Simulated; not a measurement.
# PbSePt2Al4, r2SCAN: a self-consistent calculation at fixed positions

Program: an electronic-structure code (development build), plane waves with its own PAW datasets. The cell is a stack of two films. It was generated, and needn't be a real material.

## Input

Lengths are in Å, energies in eV and positions fractional. Keys for the starting density, mixing and convergence are left out.

```yaml
crystal:
  lattice:
    - [4.317533, -0.013788, 0.00036]
    - [-2.146825, -3.755595, -0.006214]
    - [0.000898, 0.017374, 10.801102]
  atoms:
    - { symbol: Pb, position: [0.312093, 0.480306, 0.258224] }
    - { symbol: Se, position: [0.574143, 0.075629, 0.062772] }
    - { symbol: Pt, position: [0.220617, 0.023434, 0.617144] }
    - { symbol: Pt, position: [0.547114, 0.704283, 0.920226] }
    - { symbol: Al, position: [0.150937, 0.983056, 0.400173] }
    - { symbol: Al, position: [0.528872, 0.685467, 0.715424] }
    - { symbol: Al, position: [0.870619, 0.384422, 0.570419] }
    - { symbol: Al, position: [0.207498, 0.03232, 0.858567] }
kpoints:
  mp_grid: { grid: [5, 5, 2], shift: [0.0, 0.0, 0.5] }
magnetization:
  spin_polarized: false
scf:
  occupations: { method: fermi_dirac }
  lower_state_search: "off"
hamiltonian:
  pseudopotentials: { kind: paw }
  xc: r2scan
basis:
  ecutwfc: 500
```

## Result

- Free energy: -44636.2812 eV per cell, -5579.5352 eV per atom (its zero depends on the PAW datasets)
- Energy extrapolated to zero smearing: -44636.2282 eV per cell
- Valence electrons: 78
- k-points at the start of the run: 25
- Spin: not polarised

Electrons near each atom are the smooth valence density's integral over a sphere (radii in Å: Pb 1.40, Se 1.40, Pt 1.40, Al 1.40). The spheres may overlap, only waves up to 11 Å⁻¹ are summed, and the values aren't ionic charges.

| Atom | Electrons |
|---|---|
| Pb 1 | 12.03 |
| Se 2 | 15.30 |
| Pt 3 | 17.33 |
| Pt 4 | 17.47 |
| Al 5 | 2.21 |
| Al 6 | 2.46 |
| Al 7 | 2.15 |
| Al 8 | 2.15 |

Long-wave Fourier components of the smooth valence density, as its integral over the cell times exp(-iG·r), in electrons:

| h k l | d, Å | Re | Im |
|---|---|---|---|
| 0 0 1 | 10.801 | 12.5 | 5.00 |
| 0 0 2 | 5.401 | 8.10 | -9.84 |
| 0 1 0 | 3.762 | 11.9 | 3.95 |
| 1 0 0 | 3.755 | -23.9 | -12.7 |
| 1 -1 0 | 3.735 | 3.98 | 5.31 |
| 0 0 3 | 3.600 | 13.9 | 20.0 |
| 0 1 -1 | 3.557 | 6.60 | -3.61 |
| 0 1 1 | 3.550 | -9.60 | 17.5 |
| 1 0 -1 | 3.549 | -22.7 | 14.8 |
| 1 0 1 | 3.545 | -22.1 | 19.6 |
| 1 -1 1 | 3.531 | 2.11 | 23.9 |
| 1 -1 -1 | 3.528 | -17.6 | 10.8 |
| 0 1 -2 | 3.092 | 28.1 | 22.4 |
| 1 0 -2 | 3.085 | -0.56 | 15.4 |

This state isn't known to be the ground state.
